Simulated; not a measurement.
# La4Pb2Zn10, r2SCAN: a self-consistent calculation at fixed positions

Program: an electronic-structure code (development build), plane waves with its own PAW datasets. The cell matches entry 4335666 of the Crystallography Open Database, at 0.978 times its volume per atom.

## Input

Lengths are in Å, energies in eV and positions fractional. Keys for the starting density, mixing and convergence are left out.

```yaml
crystal:
  lattice:
    - [4.521094, 0.0, 0.0]
    - [2.260547, -8.355984, 0.0]
    - [0.0, 0.0, -9.103826]
  atoms:
    - { symbol: La, position: [0.7941, 0.4118, 0.75] }
    - { symbol: La, position: [0.2059, 0.5882, 0.25] }
    - { symbol: La, position: [0.0, 0.0, 0.0] }
    - { symbol: La, position: [0.0, 0.0, 0.5] }
    - { symbol: Pb, position: [0.44414, 0.11172, 0.75] }
    - { symbol: Pb, position: [0.55586, 0.88828, 0.25] }
    - { symbol: Zn, position: [0.18537, 0.62926, 0.89151] }
    - { symbol: Zn, position: [0.81463, 0.37074, 0.39151] }
    - { symbol: Zn, position: [0.81463, 0.37074, 0.10849] }
    - { symbol: Zn, position: [0.18537, 0.62926, 0.60849] }
    - { symbol: Zn, position: [0.34295, 0.3141, 0.98612] }
    - { symbol: Zn, position: [0.65705, 0.6859, 0.48612] }
    - { symbol: Zn, position: [0.65705, 0.6859, 0.01388] }
    - { symbol: Zn, position: [0.34295, 0.3141, 0.51388] }
    - { symbol: Zn, position: [0.60411, 0.79178, 0.75] }
    - { symbol: Zn, position: [0.39589, 0.20822, 0.25] }
kpoints:
  mp_grid: { grid: [4, 2, 2], shift: [0.5, 0.0, 0.0] }
magnetization:
  spin_polarized: false
scf:
  occupations: { method: fermi_dirac, width: 0.1272 }
  lower_state_search: "off"
hamiltonian:
  pseudopotentials: { kind: paw }
  xc: r2scan
basis:
  ecutwfc: 500
```

## Result

- Free energy: -82164.7312 eV per cell, -5135.2957 eV per atom (its zero depends on the PAW datasets)
- Energy extrapolated to zero smearing: -82164.5218 eV per cell
- Valence electrons: 192
- k-points at the start of the run: 8
- Spin: not polarised

Electrons near each atom are the smooth valence density's integral over a sphere (radii in Å: La 1.40, Pb 1.40, Zn 1.40). The spheres may overlap, only waves up to 11 Å⁻¹ are summed, and the values aren't ionic charges.

| Atom | Electrons |
|---|---|
| La 1 | 8.24 |
| La 2 | 8.24 |
| La 3 | 8.12 |
| La 4 | 8.12 |
| Pb 5 | 12.31 |
| Pb 6 | 12.31 |
| Zn 7 | 11.37 |
| Zn 8 | 11.37 |
| Zn 9 | 11.37 |
| Zn 10 | 11.37 |
| Zn 11 | 11.41 |
| Zn 12 | 11.41 |
| Zn 13 | 11.41 |
| Zn 14 | 11.41 |
| Zn 15 | 11.26 |
| Zn 16 | 11.26 |

Long-wave Fourier components of the smooth valence density, as its integral over the cell times exp(-iG·r), in electrons:

| h k l | d, Å | Re | Im |
|---|---|---|---|
| 0 1 0 | 8.356 | -21.0 | 0.00 |
| 0 1 1 | 6.156 | -13.3 | 0.00 |
| 0 1 -1 | 6.156 | 13.3 | 0.00 |
| 0 0 2 | 4.552 | 7.00 | 0.00 |
| 1 0 0 | 4.364 | -24.7 | 0.00 |
| 1 1 0 | 4.364 | -24.7 | 0.00 |
| 0 2 0 | 4.178 | -25.2 | 0.00 |
| 0 1 2 | 3.997 | -18.4 | 0.00 |
| 0 1 -2 | 3.997 | -18.4 | 0.00 |
| 1 0 1 | 3.935 | 8.79 | 0.00 |
| 1 0 -1 | 3.935 | -8.79 | 0.00 |
| 1 1 1 | 3.935 | -8.79 | 0.00 |
| 1 1 -1 | 3.935 | 8.79 | 0.00 |
| 0 2 1 | 3.797 | 20.5 | 0.00 |

This state isn't known to be the ground state.
